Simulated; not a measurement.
# P2Sr2Ag2, PBE: a self-consistent calculation at fixed positions

Program: an electronic-structure code (development build), plane waves with its own PAW datasets. The cell is strained, with displaced atoms. It was generated, and needn't be a real material.

## Input

Lengths are in Å, energies in eV and positions fractional. Keys for the starting density, mixing and convergence are left out.

```yaml
crystal:
  lattice:
    - [4.542031, -0.005079, 0.055901]
    - [-2.275414, 3.861451, 0.039144]
    - [0.104347, 0.144616, 8.454319]
  atoms:
    - { symbol: P, position: [0.272157, 0.621052, 0.251727] }
    - { symbol: P, position: [0.731432, 0.307396, 0.745944] }
    - { symbol: Sr, position: [0.954901, 0.971939, 0.011188] }
    - { symbol: Sr, position: [0.959626, 0.044362, 0.522391] }
    - { symbol: Ag, position: [0.368791, 0.739351, 0.788079] }
    - { symbol: Ag, position: [0.653282, 0.318158, 0.21163] }
kpoints:
  mp_grid: { grid: [5, 5, 2], shift: [0.0, 0.5, 0.5] }
magnetization:
  spin_polarized: false
scf:
  occupations: { method: fermi_dirac }
  lower_state_search: "off"
hamiltonian:
  pseudopotentials: { kind: paw }
  xc: pbe
basis:
  ecutwfc: 420
```

## Result

- Free energy: -23784.2576 eV per cell, -3964.0429 eV per atom (its zero depends on the PAW datasets)
- Energy extrapolated to zero smearing: -23784.2564 eV per cell
- Valence electrons: 68
- k-points at the start of the run: 25
- Spin: not polarised

Electrons near each atom are the smooth valence density's integral over a sphere (radii in Å: P 1.39, Sr 1.40, Ag 1.40). The spheres may overlap, only waves up to 11 Å⁻¹ are summed, and the values aren't ionic charges.

| Atom | Electrons |
|---|---|
| P 1 | 4.43 |
| P 2 | 4.68 |
| Sr 3 | 8.07 |
| Sr 4 | 8.06 |
| Ag 5 | 18.26 |
| Ag 6 | 18.15 |

Long-wave Fourier components of the smooth valence density, as the integral over the cell of the density times exp(-iG·r), in electrons:

| h k l | d, Å | Re | Im |
|---|---|---|---|
| 0 0 1 | 8.449 | 8.46 | 0.60 |
| 0 0 2 | 4.224 | -20.8 | -2.85 |
| 1 -1 0 | 3.918 | -10.7 | 2.76 |
| 1 0 0 | 3.908 | -7.55 | 4.56 |
| 0 1 0 | 3.857 | 1.46 | -0.05 |
| 1 0 1 | 3.601 | 11.9 | -0.60 |
| 1 -1 1 | 3.560 | -22.0 | -5.58 |
| 0 1 1 | 3.555 | -23.0 | 8.88 |
| 1 -1 -1 | 3.550 | 15.7 | 0.25 |
| 1 0 -1 | 3.496 | -20.2 | 1.49 |
| 0 1 -1 | 3.464 | 20.1 | -3.21 |
| 1 0 2 | 2.926 | 32.2 | -1.08 |
| 0 1 2 | 2.899 | 4.21 | -0.72 |
| 1 -1 2 | 2.878 | 14.9 | 0.91 |

This state isn't known to be the ground state.
